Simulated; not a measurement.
# CsYCl6Na, r2SCAN: a self-consistent calculation at fixed positions

Program: an electronic-structure code (development build), plane waves with its own PAW datasets. The cell is a crystal's, with a point defect. It was generated, and needn't be a real material.

## Input

Lengths are in Å, energies in eV and positions fractional. Keys for the starting density, mixing and convergence are left out.

```yaml
crystal:
  lattice:
    - [-0.210617, 5.249632, 5.532985]
    - [5.599527, -0.121378, 5.443746]
    - [5.575954, 5.136821, -0.097806]
  atoms:
    - { symbol: Cs, position: [0.240222, 0.263159, 0.24462] }
    - { symbol: "Y", position: [0.00247, 0.998381, 0.003931] }
    - { symbol: Cl, position: [0.774991, 0.24839, 0.236132] }
    - { symbol: Cl, position: [0.238113, 0.761474, 0.254581] }
    - { symbol: Cl, position: [0.244956, 0.744159, 0.764734] }
    - { symbol: Cl, position: [0.743256, 0.235961, 0.768149] }
    - { symbol: Cl, position: [0.242509, 0.261407, 0.758207] }
    - { symbol: Cl, position: [0.761655, 0.764818, 0.240312] }
    - { symbol: Na, position: [0.487326, 0.505745, 0.497244] }
kpoints:
  mp_grid: { grid: [3, 3, 3], shift: [0.0, 0.0, 0.0] }
magnetization:
  spin_polarized: false
scf:
  occupations: { method: gaussian, width: 0.0271 }
  lower_state_search: "off"
hamiltonian:
  pseudopotentials: { kind: paw }
  xc: r2scan
basis:
  ecutwfc: 500
```

## Result

- Free energy: -17553.5477 eV per cell, -1950.3942 eV per atom (its zero depends on the PAW datasets)
- Energy extrapolated to zero smearing: -17553.5445 eV per cell
- Valence electrons: 71
- k-points at the start of the run: 14
- Spin: not polarised

Electrons near each atom are the smooth valence density's integral over a sphere (radii in Å: Cs 1.40, Y 1.40, Cl 1.28, Na 1.40). The spheres may overlap, only waves up to 11 Å⁻¹ are summed, and the values aren't ionic charges.

| Atom | Electrons |
|---|---|
| Cs 1 | 6.67 |
| Y 2 | 8.71 |
| Cl 3 | 6.16 |
| Cl 4 | 6.23 |
| Cl 5 | 6.15 |
| Cl 6 | 6.19 |
| Cl 7 | 6.17 |
| Cl 8 | 6.18 |
| Na 9 | 8.24 |

Long-wave Fourier components of the smooth valence density, as its integral over the cell times exp(-iG·r), in electrons:

| h k l | d, Å | Re | Im |
|---|---|---|---|
| 1 0 0 | 6.488 | 3.21 | -7.53 |
| 0 1 0 | 6.359 | 1.02 | -6.21 |
| 0 0 1 | 6.312 | 3.15 | -6.98 |
| 1 1 1 | 6.172 | 0.19 | 5.74 |
| 0 1 1 | 5.687 | 21.5 | -1.88 |
| 1 1 0 | 5.535 | 21.4 | 1.88 |
| 1 0 1 | 5.250 | 21.0 | -0.84 |
| 1 0 -1 | 4.034 | 9.22 | 2.69 |
| 1 -1 0 | 3.943 | 8.93 | 2.34 |
| 1 2 1 | 3.902 | 9.02 | 1.57 |
| 0 1 -1 | 3.814 | 8.85 | -0.32 |
| 2 1 1 | 3.804 | 8.66 | 0.57 |
| 1 1 2 | 3.778 | 8.75 | 0.72 |
| 1 -1 -1 | 3.469 | -1.50 | 3.36 |

This state isn't known to be the ground state.
